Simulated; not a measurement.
# Pt3Ce3Mg3, PBE: a self-consistent calculation at fixed positions

Program: an electronic-structure code (development build), plane waves with its own PAW datasets. The cell is strained, with displaced atoms. It was generated, and needn't be a real material.

## Input

Lengths are in Å, energies in eV and positions fractional. Keys for the starting density, mixing and convergence are left out.

```yaml
crystal:
  lattice:
    - [7.449532, -0.017184, 0.031355]
    - [-3.739648, 6.412236, -0.01488]
    - [0.017185, 0.000505, 4.129674]
  atoms:
    - { symbol: Pt, position: [0.972596, 0.996203, 0.039338] }
    - { symbol: Ce, position: [0.451023, 0.999935, 0.962103] }
    - { symbol: Ce, position: [0.602876, 0.569834, 0.917769] }
    - { symbol: Ce, position: [0.982029, 0.404219, 0.061667] }
    - { symbol: Mg, position: [0.738362, 0.994827, 0.500678] }
    - { symbol: Mg, position: [0.278662, 0.229552, 0.536616] }
    - { symbol: Mg, position: [0.970109, 0.722908, 0.552146] }
    - { symbol: Pt, position: [0.664559, 0.293967, 0.435047] }
    - { symbol: Pt, position: [0.368446, 0.672742, 0.515261] }
kpoints:
  mp_grid: { grid: [3, 3, 4], shift: [0.5, 0.5, 0.5] }
magnetization:
  spin_polarized: true
scf:
  occupations: { method: fermi_dirac }
hamiltonian:
  pseudopotentials: { kind: paw }
  xc: pbe
basis:
  ecutwfc: 420
```

## Result

- Free energy: -63072.6069 eV per cell, -7008.0674 eV per atom (its zero depends on the PAW datasets)
- Energy extrapolated to zero smearing: -63072.3072 eV per cell
- Valence electrons: 120
- k-points at the start of the run: 18
- Spin: collinear
- Total spin moment of the cell: about 1.8 μB

Electrons near each atom are the smooth valence density's integral over a sphere (radii in Å: Pt 1.40, Ce 1.40, Mg 1.40). The spheres may overlap, only waves up to 11 Å⁻¹ are summed, and the values aren't ionic charges. The spin moments are the program's own, from other spheres that don't overlap.

| Atom | Electrons | Spin moment, μB |
|---|---|---|
| Pt 1 | 16.96 | -0.01 |
| Ce 2 | 9.48 | 0.40 |
| Ce 3 | 9.46 | 0.53 |
| Ce 4 | 9.48 | 0.50 |
| Mg 5 | 9.42 | 0.00 |
| Mg 6 | 9.07 | 0.01 |
| Mg 7 | 9.09 | 0.01 |
| Pt 8 | 17.28 | -0.01 |
| Pt 9 | 17.04 | -0.01 |

Long-wave Fourier components of the smooth valence density, as its integral over the cell times exp(-iG·r), in electrons:

| h k l | d, Å | Re | Im |
|---|---|---|---|
| 1 -1 0 | 6.452 | -0.23 | 2.75 |
| 1 0 0 | 6.426 | -3.85 | 10.5 |
| 0 1 0 | 6.404 | 6.00 | -1.96 |
| 0 0 1 | 4.130 | -17.2 | -0.54 |
| 2 -1 0 | 3.725 | 22.1 | -8.68 |
| 1 -2 0 | 3.711 | 23.4 | 1.04 |
| 1 1 0 | 3.697 | 18.4 | 6.55 |
| 1 -1 1 | 3.490 | 12.5 | 5.06 |
| 1 0 1 | 3.486 | 22.5 | -3.27 |
| 0 1 1 | 3.471 | 1.32 | -2.46 |
| 0 1 -1 | 3.470 | 18.9 | 1.27 |
| 1 -1 -1 | 3.467 | 11.0 | -5.04 |
| 1 0 -1 | 3.462 | 10.9 | 6.46 |
| 2 -2 0 | 3.226 | 4.56 | -0.80 |

This state isn't known to be the ground state. An open f shell has many self-consistent states, and a run often ends in a higher one.
